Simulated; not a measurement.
# Au3In3La3, PBE: a self-consistent calculation at fixed positions

Program: an electronic-structure code (development build), plane waves with its own PAW datasets. The cell is strained, with displaced atoms. It was generated, and needn't be a real material.

## Input

Lengths are in Å, energies in eV and positions fractional. Keys for the starting density, mixing and convergence are left out.

```yaml
crystal:
  lattice:
    - [7.673572, -0.149588, -0.037623]
    - [-3.966333, 6.868377, 0.052137]
    - [-0.02101, 0.021489, 4.263931]
  atoms:
    - { symbol: Au, position: [0.998075, 0.998428, 0.518845] }
    - { symbol: In, position: [0.257031, 0.996049, 0.002497] }
    - { symbol: In, position: [0.767304, 0.768273, 0.000247] }
    - { symbol: In, position: [0.988941, 0.244705, 0.004187] }
    - { symbol: Au, position: [0.337395, 0.669847, 0.010787] }
    - { symbol: Au, position: [0.67544, 0.327641, 0.004438] }
    - { symbol: La, position: [0.597049, 0.00341, 0.497723] }
    - { symbol: La, position: [0.414654, 0.4179, 0.498693] }
    - { symbol: La, position: [0.986088, 0.577266, 0.492195] }
kpoints:
  mp_grid: { grid: [3, 3, 4], shift: [0.0, 0.0, 0.5] }
magnetization:
  spin_polarized: false
scf:
  occupations: { method: fermi_dirac }
  lower_state_search: "off"
hamiltonian:
  pseudopotentials: { kind: paw }
  xc: pbe
basis:
  ecutwfc: 420
```

## Result

- Free energy: -74998.4243 eV per cell, -8333.1583 eV per atom (its zero depends on the PAW datasets)
- Energy extrapolated to zero smearing: -74998.3563 eV per cell
- Valence electrons: 129
- k-points at the start of the run: 18
- Spin: not polarised

Electrons near each atom are the smooth valence density's integral over a sphere (radii in Å: Au 1.40, In 1.40, La 1.40). The spheres may overlap, only waves up to 11 Å⁻¹ are summed, and the values aren't ionic charges.

| Atom | Electrons |
|---|---|
| Au 1 | 17.96 |
| In 2 | 11.52 |
| In 3 | 11.56 |
| In 4 | 11.56 |
| Au 5 | 17.90 |
| Au 6 | 17.96 |
| La 7 | 8.25 |
| La 8 | 8.19 |
| La 9 | 8.23 |

Long-wave Fourier components of the smooth valence density, as its integral over the cell times exp(-iG·r), in electrons:

| h k l | d, Å | Re | Im |
|---|---|---|---|
| 1 -1 0 | 6.790 | 3.15 | 1.32 |
| 0 1 0 | 6.790 | 7.42 | -0.15 |
| 1 0 0 | 6.570 | 6.67 | 2.90 |
| 0 0 1 | 4.264 | 24.9 | -0.57 |
| 1 -2 0 | 3.965 | 26.4 | -9.12 |
| 2 -1 0 | 3.834 | 25.6 | 5.13 |
| 1 1 0 | 3.834 | 26.9 | -6.31 |
| 1 -1 -1 | 3.633 | -17.1 | -1.99 |
| 0 1 1 | 3.627 | -12.0 | 2.46 |
| 0 1 -1 | 3.595 | -12.6 | -2.07 |
| 1 -1 1 | 3.590 | -16.0 | 3.04 |
| 1 0 -1 | 3.582 | -13.1 | -1.69 |
| 1 0 1 | 3.571 | -14.1 | 2.03 |
| 2 -2 0 | 3.395 | 2.32 | 1.91 |

This state isn't known to be the ground state.
